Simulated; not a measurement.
# Ga5Yb5Pt2Si2Nb2, PBE: a self-consistent calculation at fixed positions

Program: an electronic-structure code (development build), plane waves with its own PAW datasets. The cell is a stack of two films. It was generated, and needn't be a real material.

## Input

Lengths are in Å, energies in eV and positions fractional. Keys for the starting density, mixing and convergence are left out.

```yaml
crystal:
  lattice:
    - [4.590802, 0.052778, -0.035062]
    - [-0.041066, -3.479329, -0.025777]
    - [-0.172947, 0.16341, 22.253286]
  atoms:
    - { symbol: Ga, position: [0.618134, 0.354948, 0.06844] }
    - { symbol: Ga, position: [0.056285, 0.400234, 0.210679] }
    - { symbol: Ga, position: [0.452373, 0.408801, 0.348749] }
    - { symbol: Ga, position: [0.907276, 0.467393, 0.4859] }
    - { symbol: Ga, position: [0.349903, 0.408817, 0.625399] }
    - { symbol: Yb, position: [0.13089, 0.905965, 0.070043] }
    - { symbol: Yb, position: [0.546667, 0.900023, 0.210705] }
    - { symbol: Yb, position: [0.958252, 0.928001, 0.349225] }
    - { symbol: Yb, position: [0.411889, 0.869509, 0.473391] }
    - { symbol: Yb, position: [0.875649, 0.888475, 0.615225] }
    - { symbol: Pt, position: [0.082065, 0.69023, 0.726486] }
    - { symbol: Pt, position: [0.556664, 0.23298, 0.779958] }
    - { symbol: Si, position: [0.637337, 0.709083, 0.92466] }
    - { symbol: Si, position: [0.569643, 0.253443, 0.883874] }
    - { symbol: Nb, position: [0.064132, 0.811405, 0.854589] }
    - { symbol: Nb, position: [0.127537, 0.264235, 0.963539] }
kpoints:
  mp_grid: { grid: [4, 5, 1], shift: [0.0, 0.0, 0.5] }
magnetization:
  spin_polarized: false
scf:
  occupations: { method: fermi_dirac }
  lower_state_search: "off"
hamiltonian:
  pseudopotentials: { kind: paw }
  xc: pbe
basis:
  ecutwfc: 420
```

## Result

- Free energy: -123310.5792 eV per cell, -7706.9112 eV per atom (its zero depends on the PAW datasets)
- Energy extrapolated to zero smearing: -123310.2458 eV per cell
- Valence electrons: 255
- k-points at the start of the run: 11
- Spin: not polarised

Electrons near each atom are the smooth valence density's integral over a sphere (radii in Å: Ga 1.40, Yb 1.40, Pt 1.40, Si 1.40, Nb 1.40). The spheres may overlap, only waves up to 11 Å⁻¹ are summed, and the values aren't ionic charges.

| Atom | Electrons |
|---|---|
| Ga 1 | 11.96 |
| Ga 2 | 11.96 |
| Ga 3 | 12.00 |
| Ga 4 | 12.01 |
| Ga 5 | 11.93 |
| Yb 6 | 22.23 |
| Yb 7 | 22.06 |
| Yb 8 | 22.08 |
| Yb 9 | 22.12 |
| Yb 10 | 22.12 |
| Pt 11 | 16.75 |
| Pt 12 | 16.76 |
| Si 13 | 4.17 |
| Si 14 | 4.46 |
| Nb 15 | 11.15 |
| Nb 16 | 11.27 |

Long-wave Fourier components of the smooth valence density, as its integral over the cell times exp(-iG·r), in electrons:

| h k l | d, Å | Re | Im |
|---|---|---|---|
| 0 0 1 | 22.249 | -15.0 | -8.47 |
| 0 0 2 | 11.125 | -5.13 | -11.0 |
| 0 0 3 | 7.417 | 3.75 | -16.1 |
| 0 0 4 | 5.562 | -0.43 | -8.03 |
| 1 0 0 | 4.589 | 16.3 | -12.5 |
| 1 0 -1 | 4.509 | 2.49 | -23.0 |
| 1 0 1 | 4.481 | 4.88 | -0.44 |
| 0 0 5 | 4.450 | 13.2 | -22.0 |
| 1 0 -2 | 4.266 | 5.01 | -6.90 |
| 1 0 2 | 4.219 | 7.38 | -14.4 |
| 1 0 -3 | 3.930 | 47.9 | -6.45 |
| 1 0 3 | 3.876 | 18.6 | -0.81 |
| 0 0 6 | 3.708 | -0.06 | -8.13 |
| 1 0 -4 | 3.568 | -32.0 | 2.84 |

This state isn't known to be the ground state.
